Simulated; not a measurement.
# Cl8Ba4, a composed functional: a self-consistent calculation at fixed positions

Program: an electronic-structure code (development build), plane waves with its own PAW datasets. The cell is disordered. It was generated, and needn't be a real material.

## Input

Lengths are in Å, energies in eV and positions fractional. Keys for the starting density, mixing and convergence are left out.

```yaml
crystal:
  lattice:
    - [7.867404, -0.69208, -0.183698]
    - [1.709889, 6.08726, -0.236104]
    - [-1.814358, 0.071655, 7.925115]
  atoms:
    - { symbol: Cl, position: [0.774135, 0.759449, 0.950319] }
    - { symbol: Cl, position: [0.093293, 0.564103, 0.956507] }
    - { symbol: Cl, position: [0.169993, 0.192892, 0.600252] }
    - { symbol: Cl, position: [0.185098, 0.363386, 0.236267] }
    - { symbol: Ba, position: [0.404243, 0.896727, 0.08761] }
    - { symbol: Ba, position: [0.78504, 0.269311, 0.243691] }
    - { symbol: Ba, position: [0.907219, 0.775704, 0.56305] }
    - { symbol: Ba, position: [0.43855, 0.55167, 0.647585] }
    - { symbol: Cl, position: [0.972128, 0.041662, 0.935393] }
    - { symbol: Cl, position: [0.061912, 0.806109, 0.223111] }
    - { symbol: Cl, position: [0.539715, 0.041254, 0.755806] }
    - { symbol: Cl, position: [0.857538, 0.310069, 0.695905] }
kpoints:
  mp_grid: { grid: [3, 3, 3], shift: [0.5, 0.0, 0.5] }
magnetization:
  spin_polarized: false
scf:
  occupations: { method: fermi_dirac, width: 0.0308 }
  lower_state_search: "off"
hamiltonian:
  pseudopotentials: { kind: paw }
  xc: { exchange: b88, correlation: vwn5 }
basis:
  ecutwfc: 420
```

## Result

- Free energy: -32978.7272 eV per cell, -2748.2273 eV per atom (its zero depends on the PAW datasets)
- Energy extrapolated to zero smearing: -32978.7197 eV per cell
- Valence electrons: 96
- k-points at the start of the run: 14
- Spin: not polarised

Electrons near each atom are the smooth valence density's integral over a sphere (radii in Å: Cl 1.28, Ba 1.40). The spheres may overlap, only waves up to 11 Å⁻¹ are summed, and the values aren't ionic charges.

| Atom | Electrons |
|---|---|
| Cl 1 | 6.26 |
| Cl 2 | 6.23 |
| Cl 3 | 6.24 |
| Cl 4 | 6.22 |
| Ba 5 | 7.30 |
| Ba 6 | 7.29 |
| Ba 7 | 7.31 |
| Ba 8 | 7.29 |
| Cl 9 | 6.26 |
| Cl 10 | 6.27 |
| Cl 11 | 6.25 |
| Cl 12 | 6.22 |

Long-wave Fourier components of the smooth valence density, as the integral over the cell of the density times exp(-iG·r), in electrons:

| h k l | d, Å | Re | Im |
|---|---|---|---|
| 0 0 1 | 7.873 | 7.59 | 7.24 |
| 1 0 0 | 7.546 | 16.6 | 1.03 |
| 1 0 -1 | 6.225 | 8.56 | 6.30 |
| 0 1 0 | 6.211 | 3.83 | 1.57 |
| 1 1 0 | 5.253 | -2.81 | 2.66 |
| 0 1 -1 | 4.986 | 5.96 | 7.90 |
| 1 0 1 | 4.904 | -4.29 | -5.17 |
| 1 1 -1 | 4.842 | -4.74 | 4.54 |
| 0 1 1 | 4.774 | 6.91 | 9.55 |
| 1 -1 0 | 4.440 | -1.02 | 4.71 |
| 1 -1 -1 | 4.055 | -4.94 | -2.85 |
| 1 1 1 | 4.014 | -2.13 | -2.61 |
| 0 0 2 | 3.937 | -5.66 | -14.1 |
| 1 0 -2 | 3.883 | 12.2 | -5.66 |

This state isn't known to be the ground state.
